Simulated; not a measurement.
# Cs2FeCl6K, r2SCAN: a self-consistent calculation at fixed positions

Program: an electronic-structure code (development build), plane waves with its own PAW datasets. The cell is a known structure type with other elements put in, then strained and with its atoms displaced. It was generated, and needn't be a real material.

## Input

Lengths are in Å, energies in eV and positions fractional. Keys for the starting density, mixing and convergence are left out.

```yaml
crystal:
  lattice:
    - [0.349558, 5.519673, 5.028327]
    - [5.406202, 0.188557, 5.189328]
    - [5.578616, 5.853087, 0.016143]
  atoms:
    - { symbol: Cs, position: [0.753375, 0.744755, 0.767263] }
    - { symbol: Cs, position: [0.232176, 0.235358, 0.263013] }
    - { symbol: Fe, position: [0.001814, 0.002737, 0.992861] }
    - { symbol: Cl, position: [0.795294, 0.752272, 0.210563] }
    - { symbol: Cl, position: [0.220764, 0.242144, 0.771489] }
    - { symbol: Cl, position: [0.220758, 0.772856, 0.760494] }
    - { symbol: Cl, position: [0.770997, 0.237204, 0.233523] }
    - { symbol: Cl, position: [0.795961, 0.229927, 0.73978] }
    - { symbol: Cl, position: [0.253739, 0.752925, 0.227784] }
    - { symbol: K, position: [0.485054, 0.515535, 0.492738] }
kpoints:
  mp_grid: { grid: [3, 3, 3], shift: [0.0, 0.0, 0.0] }
magnetization:
  spin_polarized: false
scf:
  occupations: { method: fermi_dirac }
  lower_state_search: "off"
hamiltonian:
  pseudopotentials: { kind: paw }
  xc: r2scan
basis:
  ecutwfc: 500
```

## Result

- Free energy: -23916.6049 eV per cell, -2391.6605 eV per atom (its zero depends on the PAW datasets)
- Energy extrapolated to zero smearing: -23916.4762 eV per cell
- Valence electrons: 85
- k-points at the start of the run: 14
- Spin: not polarised

Electrons near each atom are the smooth valence density's integral over a sphere (radii in Å: Cs 1.40, Fe 1.40, Cl 1.28, K 1.40). The spheres may overlap, only waves up to 11 Å⁻¹ are summed, and the values aren't ionic charges.

| Atom | Electrons |
|---|---|
| Cs 1 | 6.67 |
| Cs 2 | 6.67 |
| Fe 3 | 15.11 |
| Cl 4 | 6.22 |
| Cl 5 | 6.22 |
| Cl 6 | 6.20 |
| Cl 7 | 6.19 |
| Cl 8 | 6.18 |
| Cl 9 | 6.19 |
| K 10 | 7.94 |

Long-wave Fourier components of the smooth valence density, as its integral over the cell times exp(-iG·r), in electrons:

| h k l | d, Å | Re | Im |
|---|---|---|---|
| 1 1 1 | 6.348 | 8.02 | -0.10 |
| 0 0 1 | 6.312 | 10.9 | 0.46 |
| 0 1 0 | 6.082 | 9.89 | 0.52 |
| 1 0 0 | 5.831 | 13.9 | -1.16 |
| 1 0 1 | 5.571 | 20.5 | 3.32 |
| 0 1 1 | 5.297 | 20.2 | 3.15 |
| 1 1 0 | 5.097 | 20.7 | -2.53 |
| 1 1 2 | 4.038 | 18.6 | 0.05 |
| 0 1 -1 | 3.817 | 18.2 | 0.06 |
| 1 2 1 | 3.741 | 17.9 | 0.58 |
| 2 1 1 | 3.706 | 18.3 | 3.31 |
| 1 -1 0 | 3.667 | 18.0 | 1.81 |
| 1 0 -1 | 3.609 | 18.1 | -0.70 |
| 1 0 2 | 3.425 | 5.36 | 0.02 |

This state isn't known to be the ground state.
